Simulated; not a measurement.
# Nb, r2SCAN +U: a self-consistent calculation at fixed positions

Program: an electronic-structure code (development build), plane waves with its own PAW datasets. The cell is a known structure type with other elements put in, at an estimated volume. It was generated, and needn't be a real material.

## Input

Lengths are in Å, energies in eV and positions fractional. Keys for the starting density, mixing and convergence are left out.

```yaml
crystal:
  lattice:
    - [0.0, 2.116897, 2.116897]
    - [2.116897, 0.0, 2.116897]
    - [2.116897, 2.116897, 0.0]
  atoms:
    - { symbol: Nb, position: [0.0, 0.0, 0.0] }
kpoints:
  mp_grid: { grid: [7, 7, 7], shift: [0.0, 0.0, 0.0] }
magnetization:
  spin_polarized: false
scf:
  occupations: { method: fermi_dirac }
  lower_state_search: "off"
hamiltonian:
  pseudopotentials: { kind: paw }
  xc: r2scan
  hubbard:
    projectors: all-electron-ortho-atomic
    sites: [{ species: Nb, l: d, u_eff: 2.45 }]
basis:
  ecutwfc: 500
```

## Result

- Free energy: -4560.3695 eV per cell, -4560.3695 eV per atom (its zero depends on the PAW datasets)
- Energy extrapolated to zero smearing: -4560.3530 eV per cell
- Valence electrons: 13
- k-points at the start of the run: 20
- Spin: not polarised

Electrons near each atom are the smooth valence density's integral over a sphere (radii in Å: Nb 1.40). The spheres may overlap, only waves up to 11 Å⁻¹ are summed, and the values aren't ionic charges.

| Atom | Electrons |
|---|---|
| Nb 1 | 11.35 |

Eigenvalues of the Hubbard occupation matrices (for one spin):

- Nb 1 4d: 0.36 0.36 0.47 0.47 0.47

Long-wave Fourier components of the smooth valence density, as its integral over the cell times exp(-iG·r), in electrons:

| h k l | d, Å | Re | Im |
|---|---|---|---|
| 0 0 1 | 2.444 | 5.15 | 0.00 |
| 0 1 0 | 2.444 | 5.15 | 0.00 |
| 1 0 0 | 2.444 | 5.15 | 0.00 |
| 1 1 1 | 2.444 | 5.15 | 0.00 |
| 0 1 1 | 2.117 | 4.07 | 0.00 |
| 1 0 1 | 2.117 | 4.07 | 0.00 |
| 1 1 0 | 2.117 | 4.07 | 0.00 |
| 0 1 -1 | 1.497 | 1.86 | 0.00 |
| 1 0 -1 | 1.497 | 1.86 | 0.00 |
| 1 1 2 | 1.497 | 1.86 | 0.00 |
| 1 -1 0 | 1.497 | 1.86 | 0.00 |
| 1 2 1 | 1.497 | 1.86 | 0.00 |
| 2 1 1 | 1.497 | 1.86 | 0.00 |
| 0 1 2 | 1.276 | 0.88 | 0.00 |

This state isn't known to be the ground state.
